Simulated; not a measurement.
# NaH6P, RPBE: a self-consistent calculation at fixed positions

Program: an electronic-structure code (development build), plane waves with its own PAW datasets. The cell is a known structure type with other elements put in, at an estimated volume. It was generated, and needn't be a real material.

## Input

Lengths are in Å, energies in eV and positions fractional. Keys for the starting density, mixing and convergence are left out.

```yaml
crystal:
  lattice:
    - [0.0, 3.451672, 3.451672]
    - [3.451672, 0.0, 3.451672]
    - [3.451672, 3.451672, 0.0]
  atoms:
    - { symbol: Na, position: [0.5, 0.5, 0.5] }
    - { symbol: H, position: [0.7971, 0.2029, 0.2029] }
    - { symbol: H, position: [0.2029, 0.7971, 0.2029] }
    - { symbol: H, position: [0.2029, 0.7971, 0.7971] }
    - { symbol: H, position: [0.7971, 0.2029, 0.7971] }
    - { symbol: H, position: [0.2029, 0.2029, 0.7971] }
    - { symbol: H, position: [0.7971, 0.7971, 0.2029] }
    - { symbol: P, position: [0.0, 0.0, 0.0] }
kpoints:
  mp_grid: { grid: [5, 5, 5], shift: [0.0, 0.0, 0.0] }
magnetization:
  spin_polarized: false
scf:
  occupations: { method: fermi_dirac }
  lower_state_search: "off"
hamiltonian:
  pseudopotentials: { kind: paw }
  xc: rpbe
basis:
  ecutwfc: 420
```

## Result

- Free energy: -2342.3863 eV per cell, -292.7983 eV per atom (its zero depends on the PAW datasets)
- Energy extrapolated to zero smearing: -2342.3863 eV per cell
- Valence electrons: 20
- k-points at the start of the run: 10
- Spin: not polarised

Electrons near each atom are the smooth valence density's integral over a sphere (radii in Å: Na 1.40, H 0.66, P 1.39). The spheres may overlap, only waves up to 11 Å⁻¹ are summed, and the values aren't ionic charges.

| Atom | Electrons |
|---|---|
| Na 1 | 8.39 |
| H 2 | 0.85 |
| H 3 | 0.85 |
| H 4 | 0.85 |
| H 5 | 0.85 |
| H 6 | 0.85 |
| H 7 | 0.85 |
| P 8 | 6.37 |

Long-wave Fourier components of the smooth valence density, as its integral over the cell times exp(-iG·r), in electrons:

| h k l | d, Å | Re | Im |
|---|---|---|---|
| 0 0 1 | 3.986 | -3.06 | 0.00 |
| 0 1 0 | 3.986 | -3.06 | 0.00 |
| 1 0 0 | 3.986 | -3.06 | 0.00 |
| 1 1 1 | 3.986 | -3.06 | 0.00 |
| 0 1 1 | 3.452 | 11.2 | 0.00 |
| 1 0 1 | 3.452 | 11.2 | 0.00 |
| 1 1 0 | 3.452 | 11.2 | 0.00 |
| 0 1 -1 | 2.441 | 6.15 | 0.00 |
| 1 0 -1 | 2.441 | 6.15 | 0.00 |
| 1 1 2 | 2.441 | 6.15 | 0.00 |
| 1 2 1 | 2.441 | 6.15 | 0.00 |
| 1 -1 0 | 2.441 | 6.15 | 0.00 |
| 2 1 1 | 2.441 | 6.15 | 0.00 |
| 0 1 2 | 2.081 | -5.27 | 0.00 |

This state isn't known to be the ground state.
